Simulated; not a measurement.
# HgHf, PBE: a self-consistent calculation at fixed positions

Program: an electronic-structure code (development build), plane waves with its own PAW datasets. The cell is a known structure type with other elements put in, then strained and with its atoms displaced. It was generated, and needn't be a real material.

## Input

Lengths are in Å, energies in eV and positions fractional. Keys for the starting density, mixing and convergence are left out.

```yaml
crystal:
  lattice:
    - [3.112669, -0.007931, 0.057325]
    - [-0.007931, 3.341475, -0.09808]
    - [0.07596, -0.129962, 4.23762]
  atoms:
    - { symbol: Hg, position: [0.034892, 0.030325, 0.978156] }
    - { symbol: Hf, position: [0.414241, 0.51935, 0.513707] }
kpoints:
  mp_grid: { grid: [6, 5, 4], shift: [0.0, 0.5, 0.0] }
magnetization:
  spin_polarized: false
scf:
  occupations: { method: fermi_dirac }
  lower_state_search: "off"
hamiltonian:
  pseudopotentials: { kind: paw }
  xc: pbe
basis:
  ecutwfc: 420
```

## Result

- Free energy: -29534.5800 eV per cell, -14767.2900 eV per atom (its zero depends on the PAW datasets)
- Energy extrapolated to zero smearing: -29534.5513 eV per cell
- Valence electrons: 46
- k-points at the start of the run: 62
- Spin: not polarised

Electrons near each atom are the smooth valence density's integral over a sphere (radii in Å: Hg 1.40, Hf 1.40). The spheres may overlap, only waves up to 11 Å⁻¹ are summed, and the values aren't ionic charges.

| Atom | Electrons |
|---|---|
| Hg 1 | 18.77 |
| Hf 2 | 23.88 |

Long-wave Fourier components of the smooth valence density, as its integral over the cell times exp(-iG·r), in electrons:

| h k l | d, Å | Re | Im |
|---|---|---|---|
| 0 0 1 | 4.230 | -5.30 | 3.93 |
| 0 1 0 | 3.337 | -5.03 | -0.33 |
| 1 0 0 | 3.111 | -2.57 | -11.9 |
| 0 1 -1 | 2.700 | 26.8 | -4.21 |
| 1 0 1 | 2.551 | 24.4 | 5.83 |
| 0 1 1 | 2.547 | 25.6 | -3.73 |
| 1 0 -1 | 2.464 | 21.7 | 5.13 |
| 1 -1 0 | 2.279 | 20.2 | 8.21 |
| 1 1 0 | 2.272 | 21.1 | 1.89 |
| 0 0 2 | 2.115 | 20.9 | 0.03 |
| 1 -1 1 | 2.065 | -2.53 | -5.97 |
| 1 1 -1 | 2.014 | -4.11 | -9.95 |
| 1 1 1 | 1.990 | -4.08 | -5.97 |
| 1 -1 -1 | 1.952 | -1.41 | -9.23 |

This state isn't known to be the ground state.
